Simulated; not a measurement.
# Pt2U2Ge2, r2SCAN +U with spin-orbit coupling: a self-consistent calculation at fixed positions

Program: an electronic-structure code (development build), plane waves with its own PAW datasets. The cell matches entry 1525907 of the Crystallography Open Database, at 1.036 times its volume per atom.

## Input

Lengths are in Å, energies in eV and positions fractional. Keys for the starting density, mixing and convergence are left out.

```yaml
crystal:
  lattice:
    - [-2.185289, 3.626974, 3.793905]
    - [4.370579, 0.0, 0.0]
    - [2.185289, 3.626974, -3.793905]
  atoms:
    - { symbol: Pt, position: [0.0357, 0.314, 0.4077] }
    - { symbol: Pt, position: [0.5923, 0.314, 0.9643] }
    - { symbol: U, position: [0.186, 0.686, 0.814] }
    - { symbol: U, position: [0.625, 0.625, 0.375] }
    - { symbol: Ge, position: [0.19, 0.984, 0.222] }
    - { symbol: Ge, position: [0.778, 0.984, 0.81] }
kpoints:
  mp_grid: { grid: [4, 5, 4], shift: [0.0, 0.5, 0.0] }
magnetization:
  noncollinear: true
  spin_orbit: true
scf:
  occupations: { method: fermi_dirac }
hamiltonian:
  pseudopotentials: { kind: paw_fr }
  xc: r2scan
  hubbard:
    projectors: all-electron-ortho-atomic
    sites: [{ species: U, l: f, u_eff: 3.18 }]
basis:
  ecutwfc: 500
```

## Result

- Free energy: -61763.4218 eV per cell, -10293.9036 eV per atom (its zero depends on the PAW datasets)
- Energy extrapolated to zero smearing: -61763.3673 eV per cell
- Valence electrons: 92
- k-points at the start of the run: 42 (the crystal's symmetry wasn't imposed)
- Spin: spinor wavefunctions, with every site's spin moment under 0.01 μB

Electrons near each atom are the smooth valence density's integral over a sphere (radii in Å: Pt 1.40, U 1.40, Ge 1.40). The spheres may overlap, only waves up to 11 Å⁻¹ are summed, and the values aren't ionic charges.

| Atom | Electrons |
|---|---|
| Pt 1 | 17.21 |
| Pt 2 | 17.21 |
| U 3 | 10.75 |
| U 4 | 10.76 |
| Ge 5 | 13.29 |
| Ge 6 | 13.29 |

Eigenvalues of the Hubbard occupation matrices (spin and orbital together):

- U 3 5f: 0.02 0.02 0.03 0.03 0.04 0.04 0.05 0.05 0.07 0.07 0.09 0.09 0.97 0.97
- U 4 5f: 0.02 0.02 0.03 0.03 0.04 0.04 0.05 0.05 0.07 0.07 0.10 0.10 0.97 0.97

Long-wave Fourier components of the smooth valence density, as the integral over the cell of the density times exp(-iG·r), in electrons:

| h k l | d, Å | Re | Im |
|---|---|---|---|
| 0 0 1 | 5.243 | 5.56 | -3.46 |
| 1 0 0 | 5.243 | 5.56 | 3.46 |
| 1 0 -1 | 3.794 | -1.91 | 10.3 |
| 0 1 0 | 3.787 | 3.32 | -9.70 |
| 1 -1 -1 | 3.787 | 3.32 | -9.70 |
| 0 1 1 | 3.744 | 1.34 | 0.00 |
| 1 -1 0 | 3.744 | 1.34 | 0.00 |
| 1 0 1 | 3.627 | -27.7 | 0.00 |
| 0 1 -1 | 2.665 | 10.1 | -2.64 |
| 1 1 0 | 2.665 | 10.1 | -2.66 |
| 1 -1 -2 | 2.665 | 10.1 | -2.66 |
| 2 -1 -1 | 2.665 | 10.1 | -2.65 |
| 0 0 2 | 2.622 | -5.46 | 22.9 |
| 2 0 0 | 2.622 | -5.46 | -22.9 |

A later search on this cell and these settings reached a state 464 meV per atom lower, so the state above isn't the ground state. An open f shell has many self-consistent states, and a run often ends in a higher one.
